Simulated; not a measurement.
# Br2OK4, a composed functional: a self-consistent calculation at fixed positions

Program: an electronic-structure code (development build), plane waves with its own PAW datasets. The cell is a known structure type with other elements put in, at an estimated volume. It was generated, and needn't be a real material.

## Input

Lengths are in Å, energies in eV and positions fractional. Keys for the starting density, mixing and convergence are left out.

```yaml
crystal:
  lattice:
    - [0.0, 5.260233, 0.0]
    - [5.260233, 0.0, 0.0]
    - [2.630116, 2.630116, -8.333855]
  atoms:
    - { symbol: Br, position: [0.35614, 0.35614, 0.28772] }
    - { symbol: Br, position: [0.64386, 0.64386, 0.71228] }
    - { symbol: O, position: [0.0, 0.0, 0.0] }
    - { symbol: K, position: [0.15489, 0.15489, 0.69022] }
    - { symbol: K, position: [0.84511, 0.84511, 0.30978] }
    - { symbol: K, position: [0.5, 0.0, 0.0] }
    - { symbol: K, position: [0.0, 0.5, 0.0] }
kpoints:
  mp_grid: { grid: [4, 4, 2], shift: [0.5, 0.5, 0.5] }
magnetization:
  spin_polarized: false
scf:
  occupations: { method: cold, width: 0.0115 }
  lower_state_search: "off"
hamiltonian:
  pseudopotentials: { kind: paw }
  xc: { exchange: r2scan, correlation: pbe }
basis:
  ecutwfc: 500
```

## Result

- Free energy: -12332.6976 eV per cell, -1761.8139 eV per atom (its zero depends on the PAW datasets)
- Energy extrapolated to zero smearing: -12332.6976 eV per cell
- Valence electrons: 56
- k-points at the start of the run: 10
- Spin: not polarised

Electrons near each atom are the smooth valence density's integral over a sphere (radii in Å: Br 1.40, O 0.95, K 1.40). The spheres may overlap, only waves up to 11 Å⁻¹ are summed, and the values aren't ionic charges.

| Atom | Electrons |
|---|---|
| Br 1 | 6.12 |
| Br 2 | 6.12 |
| O 3 | 5.61 |
| K 4 | 7.84 |
| K 5 | 7.84 |
| K 6 | 7.88 |
| K 7 | 7.88 |

Long-wave Fourier components of the smooth valence density, as its integral over the cell times exp(-iG·r), in electrons:

| h k l | d, Å | Re | Im |
|---|---|---|---|
| 0 0 1 | 8.334 | 13.5 | 0.00 |
| 0 1 0 | 5.016 | 7.24 | 0.00 |
| 0 1 1 | 5.016 | 7.24 | 0.00 |
| 1 0 0 | 5.016 | 7.24 | 0.00 |
| 1 0 1 | 5.016 | 7.24 | 0.00 |
| 0 0 2 | 4.167 | 1.06 | 0.00 |
| 0 1 2 | 3.820 | 1.30 | 0.00 |
| 0 1 -1 | 3.820 | 1.30 | 0.00 |
| 1 0 2 | 3.820 | 1.30 | 0.00 |
| 1 0 -1 | 3.820 | 1.30 | 0.00 |
| 1 1 1 | 3.720 | 13.5 | 0.00 |
| 1 -1 0 | 3.720 | 13.5 | 0.00 |
| 1 1 0 | 3.397 | -12.0 | 0.00 |
| 1 1 2 | 3.397 | -12.0 | 0.00 |

This state isn't known to be the ground state.
